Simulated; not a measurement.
# As4Ni4Ce4, PBE: a self-consistent calculation at fixed positions

Program: an electronic-structure code (development build), plane waves with its own PAW datasets. The cell is a known structure type with other elements put in, at an estimated volume. It was generated, and needn't be a real material.

## Input

Lengths are in Å, energies in eV and positions fractional. Keys for the starting density, mixing and convergence are left out.

```yaml
crystal:
  lattice:
    - [7.35697, 0.0, 0.0]
    - [0.0, 4.373737, 0.0]
    - [0.0, 0.0, 7.347833]
  atoms:
    - { symbol: As, position: [0.803, 0.25, 0.5955] }
    - { symbol: As, position: [0.697, 0.75, 0.0955] }
    - { symbol: As, position: [0.303, 0.25, 0.9045] }
    - { symbol: As, position: [0.197, 0.75, 0.4045] }
    - { symbol: Ni, position: [0.202, 0.25, 0.581] }
    - { symbol: Ni, position: [0.298, 0.75, 0.081] }
    - { symbol: Ni, position: [0.702, 0.25, 0.919] }
    - { symbol: Ni, position: [0.798, 0.75, 0.419] }
    - { symbol: Ce, position: [0.996, 0.25, 0.2084] }
    - { symbol: Ce, position: [0.504, 0.75, 0.7084] }
    - { symbol: Ce, position: [0.496, 0.25, 0.2916] }
    - { symbol: Ce, position: [0.004, 0.75, 0.7916] }
kpoints:
  mp_grid: { grid: [3, 4, 3], shift: [0.5, 0.0, 0.0] }
magnetization:
  spin_polarized: false
scf:
  occupations: { method: fermi_dirac }
  lower_state_search: "off"
hamiltonian:
  pseudopotentials: { kind: paw }
  xc: pbe
basis:
  ecutwfc: 420
```

## Result

- Free energy: -69097.0590 eV per cell, -5758.0883 eV per atom (its zero depends on the PAW datasets)
- Energy extrapolated to zero smearing: -69096.6072 eV per cell
- Valence electrons: 180
- k-points at the start of the run: 12
- Spin: not polarised

Electrons near each atom are the smooth valence density's integral over a sphere (radii in Å: As 1.40, Ni 1.38, Ce 1.40). The spheres may overlap, only waves up to 11 Å⁻¹ are summed, and the values aren't ionic charges.

| Atom | Electrons |
|---|---|
| As 1 | 14.23 |
| As 2 | 14.23 |
| As 3 | 14.23 |
| As 4 | 14.23 |
| Ni 5 | 17.61 |
| Ni 6 | 17.61 |
| Ni 7 | 17.61 |
| Ni 8 | 17.61 |
| Ce 9 | 9.39 |
| Ce 10 | 9.39 |
| Ce 11 | 9.39 |
| Ce 12 | 9.39 |

Long-wave Fourier components of the smooth valence density, as the integral over the cell of the density times exp(-iG·r), in electrons:

| h k l | d, Å | Re | Im |
|---|---|---|---|
| 1 0 1 | 5.199 | -22.1 | 0.00 |
| 1 0 -1 | 5.199 | -22.1 | 0.00 |
| 0 1 1 | 3.758 | 30.8 | 0.00 |
| 0 1 -1 | 3.758 | -30.8 | 0.00 |
| 2 0 0 | 3.679 | -60.0 | 0.00 |
| 0 0 2 | 3.674 | 26.3 | 0.00 |
| 1 1 1 | 3.347 | 14.3 | 0.00 |
| 1 1 -1 | 3.347 | 14.3 | 0.00 |
| 1 -1 1 | 3.347 | -14.3 | 0.00 |
| 1 -1 -1 | 3.347 | -14.3 | 0.00 |
| 2 0 1 | 3.289 | 1.78 | 0.00 |
| 2 0 -1 | 3.289 | -1.78 | 0.00 |
| 1 0 2 | 3.287 | -8.33 | 0.00 |
| 1 0 -2 | 3.287 | 8.33 | 0.00 |

This state isn't known to be the ground state. Spin polarisation was switched off, and a magnetic state may lie much lower.
